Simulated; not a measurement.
# N2Ti2I2, Hartree-Fock: a self-consistent calculation at fixed positions

Program: an electronic-structure code (development build), plane waves with its own PAW datasets. The cell is strained, with displaced atoms. It was generated, and needn't be a real material.

## Input

Lengths are in Å, energies in eV and positions fractional. Keys for the starting density, mixing and convergence are left out.

```yaml
crystal:
  lattice:
    - [3.896613, -0.017291, 0.013682]
    - [-0.015422, 3.496435, 0.007307]
    - [0.03109, 0.018615, 8.635109]
  atoms:
    - { symbol: "N", position: [0.025856, 0.997547, 0.974337] }
    - { symbol: "N", position: [0.495675, 0.490032, 0.03841] }
    - { symbol: Ti, position: [0.970755, 0.471587, 0.083775], spin: 1.0 }
    - { symbol: Ti, position: [0.464694, 0.990305, 0.919865], spin: 1.0 }
    - { symbol: I, position: [0.006301, 0.95856, 0.30633] }
    - { symbol: I, position: [0.529684, 0.501928, 0.692939] }
kpoints:
  mp_grid: { grid: [3, 3, 1], shift: [0, 0, 0] }
magnetization:
  spin_polarized: true
scf:
  occupations: { method: gaussian, width: 0.0139 }
hamiltonian:
  pseudopotentials: { kind: paw }
  xc: hf
basis:
  ecutwfc: 420
```

## Result

The hybrid ran on the mesh above. Its free energy and density were then corrected to a 5×5×2 mesh, by adding the change that a PBE run showed between the two meshes.

- Free energy: -20609.7737 eV per cell, -3434.9623 eV per atom (its zero depends on the PAW datasets)
- Valence electrons: 68
- k-points at the start of the run: 5
- Spin: collinear, with every site's spin moment under 0.01 μB

Electrons near each atom are the smooth valence density's integral over a sphere (radii in Å: N 1.02, Ti 1.40, I 1.40). The spheres may overlap, only waves up to 11 Å⁻¹ are summed, and the values aren't ionic charges.

| Atom | Electrons |
|---|---|
| N 1 | 5.34 |
| N 2 | 5.25 |
| Ti 3 | 11.57 |
| Ti 4 | 11.62 |
| I 5 | 15.32 |
| I 6 | 15.30 |

Long-wave Fourier components of the smooth valence density, as its integral over the cell times exp(-iG·r), in electrons:

| h k l | d, Å | Re | Im |
|---|---|---|---|
| 0 0 1 | 8.635 | 17.5 | -0.63 |
| 0 0 2 | 4.317 | -2.61 | -0.94 |
| 1 0 0 | 3.896 | 0.18 | 0.65 |
| 1 0 1 | 3.561 | -0.85 | -29.1 |
| 1 0 -1 | 3.542 | 0.73 | 25.7 |
| 0 1 0 | 3.496 | -0.27 | 1.99 |
| 0 1 1 | 3.246 | 1.96 | -13.2 |
| 0 1 -1 | 3.236 | -1.14 | 9.25 |
| 1 0 2 | 2.903 | 3.65 | 1.96 |
| 1 0 -2 | 2.882 | -4.12 | -5.74 |
| 0 0 3 | 2.878 | 23.1 | -0.57 |
| 0 1 2 | 2.723 | -2.19 | 23.1 |
| 0 1 -2 | 2.711 | 3.60 | -27.8 |
| 1 -1 0 | 2.614 | 11.3 | -5.91 |

This state isn't known to be the ground state. A hybrid can settle in a wrong state on a partly filled d or f shell, so these values are doubtful.
